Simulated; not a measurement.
# Cs2Cl6Ni2, a composed functional: a self-consistent calculation at fixed positions

Program: an electronic-structure code (development build), plane waves with its own PAW datasets. The cell is a crystal's, with a point defect. It was generated, and needn't be a real material.

## Input

Lengths are in Å, energies in eV and positions fractional. Keys for the starting density, mixing and convergence are left out.

```yaml
crystal:
  lattice:
    - [7.253837, 0.174352, -0.107424]
    - [-3.475925, 6.099295, -0.035144]
    - [-0.089659, -0.085634, 6.046684]
  atoms:
    - { symbol: Cs, position: [0.329027, 0.651657, 0.706904] }
    - { symbol: Cs, position: [0.696468, 0.346042, 0.228587] }
    - { symbol: Cl, position: [0.985228, 0.974465, 0.026668] }
    - { symbol: Ni, position: [0.981486, 0.016943, 0.506616] }
    - { symbol: Cl, position: [0.174947, 0.327343, 0.262231] }
    - { symbol: Cl, position: [0.860053, 0.209009, 0.813513] }
    - { symbol: Ni, position: [0.662537, 0.827159, 0.286897] }
    - { symbol: Cl, position: [0.862489, 0.68345, 0.748497] }
    - { symbol: Cl, position: [0.160589, 0.806236, 0.239743] }
    - { symbol: Cl, position: [0.296905, 0.160004, 0.763131] }
kpoints:
  mp_grid: { grid: [3, 3, 3], shift: [0.5, 0.5, 0.0] }
magnetization:
  spin_polarized: false
scf:
  occupations: { method: fermi_dirac }
  lower_state_search: "off"
hamiltonian:
  pseudopotentials: { kind: paw }
  xc: { exchange: { b88: 0.25, slater: 0.75 }, correlation: pbe }
basis:
  ecutwfc: 420
```

## Result

- Free energy: -28791.1873 eV per cell, -2879.1187 eV per atom (its zero depends on the PAW datasets)
- Energy extrapolated to zero smearing: -28790.9297 eV per cell
- Valence electrons: 96
- k-points at the start of the run: 14
- Spin: not polarised

Electrons near each atom are the smooth valence density's integral over a sphere (radii in Å: Cs 1.40, Cl 1.28, Ni 1.38). The spheres may overlap, only waves up to 11 Å⁻¹ are summed, and the values aren't ionic charges.

| Atom | Electrons |
|---|---|
| Cs 1 | 6.65 |
| Cs 2 | 6.66 |
| Cl 3 | 6.04 |
| Ni 4 | 17.13 |
| Cl 5 | 6.09 |
| Cl 6 | 6.07 |
| Ni 7 | 17.00 |
| Cl 8 | 6.08 |
| Cl 9 | 6.07 |
| Cl 10 | 6.13 |

Long-wave Fourier components of the smooth valence density, as its integral over the cell times exp(-iG·r), in electrons:

| h k l | d, Å | Re | Im |
|---|---|---|---|
| 1 0 0 | 6.385 | 20.3 | 10.1 |
| 0 1 0 | 6.179 | 24.0 | 8.66 |
| 1 -1 0 | 6.124 | 26.4 | 13.2 |
| 0 0 1 | 6.043 | -12.9 | -11.0 |
| 1 0 -1 | 4.478 | -18.0 | -8.07 |
| 0 1 -1 | 4.381 | -20.6 | 0.63 |
| 1 -1 -1 | 4.324 | -22.2 | -3.63 |
| 1 0 1 | 4.305 | 3.47 | 5.24 |
| 1 -1 1 | 4.279 | -4.23 | -11.9 |
| 0 1 1 | 4.262 | -0.98 | -8.77 |
| 1 1 0 | 3.657 | 7.50 | -0.92 |
| 2 -1 0 | 3.623 | 6.98 | 0.88 |
| 1 -2 0 | 3.510 | 27.6 | 3.07 |
| 2 0 0 | 3.192 | -2.26 | -4.63 |

This state isn't known to be the ground state.
